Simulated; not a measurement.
# Ca2Au2Sb2Er3S3, r2SCAN: a self-consistent calculation at fixed positions

Program: an electronic-structure code (development build), plane waves with its own PAW datasets. The cell is a stack of two films. It was generated, and needn't be a real material.

## Input

Lengths are in Å, energies in eV and positions fractional. Keys for the starting density, mixing and convergence are left out.

```yaml
crystal:
  lattice:
    - [4.280994, -0.003644, -0.053468]
    - [2.143653, -3.79853, 0.062455]
    - [-0.219531, -0.422851, 17.903809]
  atoms:
    - { symbol: Ca, position: [0.501137, 0.78373, 0.063376] }
    - { symbol: Ca, position: [0.901094, 0.10569, 0.338392] }
    - { symbol: Au, position: [0.828588, 0.084001, 0.137189] }
    - { symbol: Au, position: [0.227033, 0.38127, 0.401147] }
    - { symbol: Sb, position: [0.183933, 0.440875, 0.194032] }
    - { symbol: Sb, position: [0.580877, 0.749159, 0.472037] }
    - { symbol: Er, position: [0.272374, 0.721558, 0.584023] }
    - { symbol: Er, position: [0.628295, 0.075668, 0.73673] }
    - { symbol: Er, position: [0.945129, 0.39007, 0.871493] }
    - { symbol: S, position: [0.963431, 0.314672, 0.66416] }
    - { symbol: S, position: [0.337982, 0.676164, 0.808835] }
    - { symbol: S, position: [0.637042, 0.051383, 0.959142] }
kpoints:
  mp_grid: { grid: [5, 5, 1], shift: [0.5, 0.5, 0.0] }
magnetization:
  spin_polarized: false
scf:
  occupations: { method: fermi_dirac }
  lower_state_search: standard
hamiltonian:
  pseudopotentials: { kind: paw }
  xc: r2scan
basis:
  ecutwfc: 500
```

## Result

- Free energy: -81989.8647 eV per cell, -6832.4887 eV per atom (its zero depends on the PAW datasets)
- Energy extrapolated to zero smearing: -81989.2801 eV per cell
- Valence electrons: 172
- k-points at the start of the run: 13
- Spin: not polarised

Electrons near each atom are the smooth valence density's integral over a sphere (radii in Å: Ca 1.40, Au 1.40, Sb 1.40, Er 1.40, S 1.32). The spheres may overlap, only waves up to 11 Å⁻¹ are summed, and the values aren't ionic charges.

| Atom | Electrons |
|---|---|
| Ca 1 | 8.66 |
| Ca 2 | 8.59 |
| Au 3 | 18.09 |
| Au 4 | 18.08 |
| Sb 5 | 13.20 |
| Sb 6 | 13.40 |
| Er 7 | 20.18 |
| Er 8 | 20.13 |
| Er 9 | 20.05 |
| S 10 | 5.50 |
| S 11 | 5.57 |
| S 12 | 5.40 |

Long-wave Fourier components of the smooth valence density, as its integral over the cell times exp(-iG·r), in electrons:

| h k l | d, Å | Re | Im |
|---|---|---|---|
| 0 0 1 | 17.885 | -9.37 | 6.51 |
| 0 0 2 | 8.942 | -5.08 | -2.52 |
| 0 0 3 | 5.962 | -25.9 | -18.7 |
| 0 0 4 | 4.471 | -30.2 | 11.5 |
| 0 1 0 | 3.793 | -1.98 | -10.4 |
| 0 1 1 | 3.747 | 0.97 | -16.1 |
| 1 1 0 | 3.732 | -1.32 | 9.09 |
| 1 0 0 | 3.724 | 3.23 | -0.44 |
| 1 0 -1 | 3.679 | 22.6 | 37.7 |
| 0 1 -1 | 3.676 | 13.5 | -22.2 |
| 1 1 1 | 3.654 | 4.37 | -2.92 |
| 1 1 -1 | 3.652 | -14.9 | -3.38 |
| 1 0 1 | 3.613 | 3.25 | 15.4 |
| 0 0 5 | 3.577 | 6.96 | 15.5 |

This state isn't known to be the ground state.
